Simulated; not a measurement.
# MnO3Ba, PBE0: a self-consistent calculation at fixed positions

Program: an electronic-structure code (development build), plane waves with its own PAW datasets. The cell is a known structure type with other elements put in, at an estimated volume. It was generated, and needn't be a real material.

## Input

Lengths are in Å, energies in eV and positions fractional. Keys for the starting density, mixing and convergence are left out.

```yaml
crystal:
  lattice:
    - [4.04390934, 0.0, 0.0]
    - [0.0, 4.04390934, 0.0]
    - [0.0, 0.0, 4.04390934]
  atoms:
    - { symbol: Mn, position: [0.5, 0.5, 0.5], spin: 3.15 }
    - { symbol: O, position: [0.5, 0.5, 0.0], spin: 0.0 }
    - { symbol: O, position: [0.0, 0.5, 0.5], spin: 0.0 }
    - { symbol: O, position: [0.5, 0.0, 0.5], spin: 0.0 }
    - { symbol: Ba, position: [0.0, 0.0, 0.0], spin: 0.0 }
  symmetry: { detect: false, time_reversal: true }
kpoints:
  mp_grid: { grid: [3, 3, 3], shift: [0, 0, 0] }
magnetization:
  spin_polarized: true
scf:
  occupations: { method: fermi_dirac }
hamiltonian:
  pseudopotentials: { kind: paw }
  xc: pbe0
basis:
  ecutwfc: 420
```

## Result

- Free energy: -11555.8834 eV per cell, -2311.1767 eV per atom (its zero depends on the PAW datasets)
- Energy extrapolated to zero smearing: -11555.8827 eV per cell
- Valence electrons: 43
- k-points at the start of the run: 14
- Spin: collinear
- Total spin moment of the cell: about 3.9 μB

Electrons near each atom are the smooth valence density's integral over a sphere (radii in Å: Mn 1.40, O 0.95, Ba 1.40). The spheres may overlap, only waves up to 11 Å⁻¹ are summed, and the values aren't ionic charges. The spin moments are the program's own, from other spheres that don't overlap.

| Atom | Electrons | Spin moment, μB |
|---|---|---|
| Mn 1 | 14.71 | 3.18 |
| O 2 | 5.63 | 0.21 |
| O 3 | 5.63 | 0.21 |
| O 4 | 5.67 | -0.07 |
| Ba 5 | 7.40 | 0.00 |

Long-wave Fourier components of the smooth valence density, as its integral over the cell times exp(-iG·r), in electrons:

| h k l | d, Å | Re | Im |
|---|---|---|---|
| 0 0 1 | 4.044 | -11.7 | 0.00 |
| 0 1 0 | 4.044 | -11.5 | 0.00 |
| 1 0 0 | 4.044 | -11.7 | 0.00 |
| 0 1 1 | 2.860 | 8.57 | 0.00 |
| 0 1 -1 | 2.860 | 8.57 | 0.00 |
| 1 0 1 | 2.860 | 8.62 | 0.00 |
| 1 0 -1 | 2.860 | 8.62 | 0.00 |
| 1 1 0 | 2.860 | 8.57 | 0.00 |
| 1 -1 0 | 2.860 | 8.57 | 0.00 |
| 1 1 1 | 2.335 | 4.25 | 0.00 |
| 1 1 -1 | 2.335 | 4.25 | 0.00 |
| 1 -1 1 | 2.335 | 4.25 | 0.00 |
| 1 -1 -1 | 2.335 | 4.25 | 0.00 |
| 0 0 2 | 2.022 | 17.7 | 0.00 |

This state isn't known to be the ground state.
